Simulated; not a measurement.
# Co2F4, r2SCAN: a self-consistent calculation at fixed positions

Program: an electronic-structure code (development build), plane waves with its own PAW datasets. The cell is a known structure type with other elements put in, at an estimated volume. It was generated, and needn't be a real material.

## Input

Lengths are in Å, energies in eV and positions fractional. Keys for the starting density, mixing and convergence are left out.

```yaml
crystal:
  lattice:
    - [4.73160415, 0.0, 0.0]
    - [0.0, 4.73160415, 0.0]
    - [0.0, 0.0, 3.11032792]
  atoms:
    - { symbol: Co, position: [0.0, 0.0, 0.0], spin: 3.0 }
    - { symbol: Co, position: [0.5, 0.5, 0.5], spin: -3.0 }
    - { symbol: F, position: [0.304, 0.304, 0.0] }
    - { symbol: F, position: [0.696, 0.696, 0.0] }
    - { symbol: F, position: [0.804, 0.196, 0.5] }
    - { symbol: F, position: [0.196, 0.804, 0.5] }
kpoints:
  mp_grid: { grid: [4, 4, 6], shift: [0.5, 0.5, 0.5] }
magnetization:
  spin_polarized: true
scf:
  occupations: { method: fermi_dirac }
hamiltonian:
  pseudopotentials: { kind: paw }
  xc: r2scan
basis:
  ecutwfc: 500
```

## Result

- Free energy: -13503.9816 eV per cell, -2250.6636 eV per atom (its zero depends on the PAW datasets)
- Energy extrapolated to zero smearing: -13503.9814 eV per cell
- Valence electrons: 62
- k-points at the start of the run: 18
- Spin: collinear
- Total spin moment of the cell: about 0.0 μB

Electrons near each atom are the smooth valence density's integral over a sphere (radii in Å: Co 1.39, F 0.96). The spheres may overlap, only waves up to 11 Å⁻¹ are summed, and the values aren't ionic charges. The spin moments are the program's own, from other spheres that don't overlap.

| Atom | Electrons | Spin moment, μB |
|---|---|---|
| Co 1 | 16.47 | 2.60 |
| Co 2 | 16.47 | -2.60 |
| F 3 | 6.78 | -0.03 |
| F 4 | 6.78 | -0.03 |
| F 5 | 6.78 | 0.03 |
| F 6 | 6.78 | 0.03 |

Long-wave Fourier components of the smooth valence density, as its integral over the cell times exp(-iG·r), in electrons:

| h k l | d, Å | Re | Im |
|---|---|---|---|
| 1 1 0 | 3.346 | 28.6 | 0.00 |
| 1 -1 0 | 3.346 | 28.6 | 0.00 |
| 0 1 1 | 2.599 | 16.3 | 0.00 |
| 0 1 -1 | 2.599 | 16.3 | 0.00 |
| 1 0 1 | 2.599 | 16.3 | 0.00 |
| 1 0 -1 | 2.599 | 16.3 | 0.00 |
| 0 2 0 | 2.366 | 7.24 | 0.00 |
| 2 0 0 | 2.366 | 7.24 | 0.00 |
| 1 1 1 | 2.278 | -16.1 | 0.00 |
| 1 1 -1 | 2.278 | -16.1 | 0.00 |
| 1 -1 1 | 2.278 | 16.1 | 0.00 |
| 1 -1 -1 | 2.278 | 16.1 | 0.00 |
| 1 2 0 | 2.116 | 10.1 | 0.00 |
| 1 -2 0 | 2.116 | -10.1 | 0.00 |

This state isn't known to be the ground state.
